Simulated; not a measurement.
# Ba3In2O6, a composed functional: a self-consistent calculation at fixed positions

Program: an electronic-structure code (development build), plane waves with its own PAW datasets. The cell is strained, with displaced atoms. It was generated, and needn't be a real material.

## Input

Lengths are in Å, energies in eV and positions fractional. Keys for the starting density, mixing and convergence are left out.

```yaml
crystal:
  lattice:
    - [0.038026, 4.134698, 0.011172]
    - [4.17858, 0.038026, 0.07112]
    - [1.923963, 2.057405, -10.78405]
  atoms:
    - { symbol: Ba, position: [0.492143, 0.522196, 0.007321] }
    - { symbol: Ba, position: [0.297256, 0.335614, 0.378575] }
    - { symbol: Ba, position: [0.615897, 0.659337, 0.639308] }
    - { symbol: In, position: [0.084657, 0.062755, 0.801083] }
    - { symbol: In, position: [0.892314, 0.956397, 0.200549] }
    - { symbol: O, position: [0.612369, 0.0821, 0.832269] }
    - { symbol: O, position: [0.099374, 0.611192, 0.830487] }
    - { symbol: O, position: [0.410895, 0.845614, 0.174059] }
    - { symbol: O, position: [0.911534, 0.446061, 0.152899] }
    - { symbol: O, position: [0.182119, 0.207837, 0.612593] }
    - { symbol: O, position: [0.802786, 0.820643, 0.3774] }
kpoints:
  mp_grid: { grid: [5, 4, 2], shift: [0.0, 0.0, 0.5] }
magnetization:
  spin_polarized: false
scf:
  occupations: { method: gaussian, width: 0.0399 }
  lower_state_search: "off"
hamiltonian:
  pseudopotentials: { kind: paw }
  xc: { exchange: r2scan, correlation: pbe }
basis:
  ecutwfc: 500
```

## Result

- Free energy: -32535.7724 eV per cell, -2957.7975 eV per atom (its zero depends on the PAW datasets)
- Energy extrapolated to zero smearing: -32535.7724 eV per cell
- Valence electrons: 92
- k-points at the start of the run: 20
- Spin: not polarised

Electrons near each atom are the smooth valence density's integral over a sphere (radii in Å: Ba 1.40, In 1.40, O 0.95). The spheres may overlap, only waves up to 11 Å⁻¹ are summed, and the values aren't ionic charges.

| Atom | Electrons |
|---|---|
| Ba 1 | 7.47 |
| Ba 2 | 7.37 |
| Ba 3 | 7.38 |
| In 4 | 12.15 |
| In 5 | 11.91 |
| O 6 | 5.76 |
| O 7 | 5.79 |
| O 8 | 5.72 |
| O 9 | 5.73 |
| O 10 | 5.70 |
| O 11 | 5.72 |

Long-wave Fourier components of the smooth valence density, as its integral over the cell times exp(-iG·r), in electrons:

| h k l | d, Å | Re | Im |
|---|---|---|---|
| 0 0 1 | 10.820 | 7.55 | 0.17 |
| 0 0 2 | 5.410 | -21.3 | -0.54 |
| 0 1 0 | 4.127 | 8.62 | 2.72 |
| 0 1 1 | 4.075 | 7.51 | 3.37 |
| 1 0 0 | 4.064 | 8.40 | -0.20 |
| 1 0 1 | 4.057 | 10.5 | 1.75 |
| 0 1 -1 | 3.669 | -7.91 | 1.72 |
| 0 0 3 | 3.607 | -16.5 | -2.01 |
| 1 0 -1 | 3.595 | -9.19 | 1.92 |
| 1 0 2 | 3.579 | -10.7 | 0.27 |
| 0 1 2 | 3.562 | -14.5 | 1.55 |
| 0 1 -2 | 3.058 | -16.2 | -5.73 |
| 1 0 -2 | 2.997 | -13.9 | -3.06 |
| 1 0 3 | 2.982 | -15.3 | -1.88 |

This state isn't known to be the ground state.
